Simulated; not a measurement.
# Ru2Si2Ce, PBE: a self-consistent calculation at fixed positions

Program: an electronic-structure code (development build), plane waves with its own PAW datasets. The cell matches entry 1527725 of the Crystallography Open Database, at 1.034 times its volume per atom.

## Input

Lengths are in Å, energies in eV and positions fractional. Keys for the starting density, mixing and convergence are left out.

```yaml
crystal:
  lattice:
    - [-2.11614353, 2.11614353, 4.95233208]
    - [2.11614353, -2.11614353, 4.95233208]
    - [2.11614353, 2.11614353, -4.95233208]
  atoms:
    - { symbol: Ru, position: [0.75, 0.25, 0.5], spin: 2.0 }
    - { symbol: Ru, position: [0.25, 0.75, 0.5], spin: 2.0 }
    - { symbol: Si, position: [0.3684, 0.3684, 0.0], spin: 0.0 }
    - { symbol: Si, position: [0.6316, 0.6316, 0.0], spin: 0.0 }
    - { symbol: Ce, position: [0.0, 0.0, 0.0], spin: 1.0 }
kpoints:
  mp_grid: { grid: [5, 5, 6], shift: [0.5, 0.5, 0.0] }
magnetization:
  spin_polarized: true
scf:
  occupations: { method: fermi_dirac }
hamiltonian:
  pseudopotentials: { kind: paw }
  xc: pbe
basis:
  ecutwfc: 420
```

## Result

- Free energy: -19608.9606 eV per cell, -3921.7921 eV per atom (its zero depends on the PAW datasets)
- Energy extrapolated to zero smearing: -19608.8610 eV per cell
- Valence electrons: 52
- k-points at the start of the run: 48
- Spin: collinear
- Total spin moment of the cell: about 0.6 μB

Electrons near each atom are the smooth valence density's integral over a sphere (radii in Å: Ru 1.40, Si 1.40, Ce 1.40). The spheres may overlap, only waves up to 11 Å⁻¹ are summed, and the values aren't ionic charges. The spin moments are the program's own, from other spheres that don't overlap.

| Atom | Electrons | Spin moment, μB |
|---|---|---|
| Ru 1 | 15.36 | -0.02 |
| Ru 2 | 15.36 | -0.02 |
| Si 3 | 3.80 | 0.00 |
| Si 4 | 3.80 | 0.00 |
| Ce 5 | 9.28 | 0.56 |

Long-wave Fourier components of the smooth valence density, as its integral over the cell times exp(-iG·r), in electrons:

| h k l | d, Å | Re | Im |
|---|---|---|---|
| 1 1 -1 | 4.952 | -18.7 | 0.00 |
| 0 1 0 | 3.892 | 3.99 | 0.00 |
| 0 1 -1 | 3.892 | 3.99 | 0.00 |
| 1 0 0 | 3.892 | 3.99 | 0.00 |
| 1 0 -1 | 3.892 | 3.99 | 0.00 |
| 0 0 1 | 2.993 | -12.7 | 0.00 |
| 1 -1 0 | 2.993 | -12.7 | 0.00 |
| 1 2 -2 | 2.603 | 4.48 | 0.00 |
| 1 2 -1 | 2.603 | 4.48 | 0.00 |
| 2 1 -2 | 2.603 | 4.48 | 0.00 |
| 2 1 -1 | 2.603 | 4.48 | 0.00 |
| 0 2 -1 | 2.561 | 19.5 | 0.00 |
| 1 1 0 | 2.561 | 19.5 | 0.00 |
| 1 1 -2 | 2.561 | 19.5 | 0.00 |

This state isn't known to be the ground state. An open f shell has many self-consistent states, and a run often ends in a higher one.
